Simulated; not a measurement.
# K4HgP2, Hartree-Fock: a self-consistent calculation at fixed positions

Program: an electronic-structure code (development build), plane waves with its own PAW datasets. The cell matches entry 7222949 of the Crystallography Open Database, at 1.044 times its volume per atom.

## Input

Lengths are in Å, energies in eV and positions fractional. Keys for the starting density, mixing and convergence are left out.

```yaml
crystal:
  lattice:
    - [2.876161, 4.981657, 0.0]
    - [-2.876161, 4.981657, 0.0]
    - [0.0, -3.321101, 9.12128]
  atoms:
    - { symbol: K, position: [0.3891, 0.3891, 0.1673] }
    - { symbol: K, position: [0.6109, 0.6109, 0.8327] }
    - { symbol: Hg, position: [0.0, 0.0, 0.0] }
    - { symbol: P, position: [0.0883, 0.0883, 0.2649] }
    - { symbol: P, position: [0.9117, 0.9117, 0.7351] }
    - { symbol: K, position: [0.208, 0.208, 0.624] }
    - { symbol: K, position: [0.792, 0.792, 0.376] }
kpoints:
  mp_grid: { grid: [3, 3, 1], shift: [0, 0, 0] }
magnetization:
  spin_polarized: false
scf:
  occupations: { method: fermi_dirac }
hamiltonian:
  pseudopotentials: { kind: paw }
  xc: hf
basis:
  ecutwfc: 420
```

## Result

The hybrid ran on the mesh above. Its free energy and density were then corrected to a 4×4×2 mesh, by adding the change that a PBE run showed between the two meshes.

- Free energy: -21257.1014 eV per cell, -3036.7288 eV per atom (its zero depends on the PAW datasets)
- Valence electrons: 66
- k-points at the start of the run: 4
- Spin: not polarised

Electrons near each atom are the smooth valence density's integral over a sphere (radii in Å: K 1.40, Hg 1.40, P 1.39). The spheres may overlap, only waves up to 11 Å⁻¹ are summed, and the values aren't ionic charges.

| Atom | Electrons |
|---|---|
| K 1 | 7.82 |
| K 2 | 7.82 |
| Hg 3 | 18.72 |
| P 4 | 4.41 |
| P 5 | 4.41 |
| K 6 | 7.82 |
| K 7 | 7.82 |

Long-wave Fourier components of the smooth valence density, as its integral over the cell times exp(-iG·r), in electrons:

| h k l | d, Å | Re | Im |
|---|---|---|---|
| 0 0 1 | 9.121 | 14.4 | 0.00 |
| 1 0 0 | 4.901 | 16.0 | 0.00 |
| 1 1 -1 | 4.901 | 16.0 | 0.00 |
| 0 1 0 | 4.901 | 16.0 | 0.00 |
| 1 0 -1 | 4.681 | 10.2 | 0.00 |
| 1 1 0 | 4.681 | 10.2 | 0.00 |
| 0 1 -1 | 4.681 | 10.2 | 0.00 |
| 0 0 2 | 4.561 | 2.10 | 0.00 |
| 1 0 1 | 4.027 | 5.90 | 0.00 |
| 1 1 -2 | 4.027 | 5.88 | 0.00 |
| 0 1 1 | 4.027 | 5.90 | 0.00 |
| 1 0 -2 | 3.684 | 32.0 | 0.00 |
| 0 1 -2 | 3.684 | 32.0 | 0.00 |
| 1 1 1 | 3.684 | 32.0 | 0.00 |

This state isn't known to be the ground state.
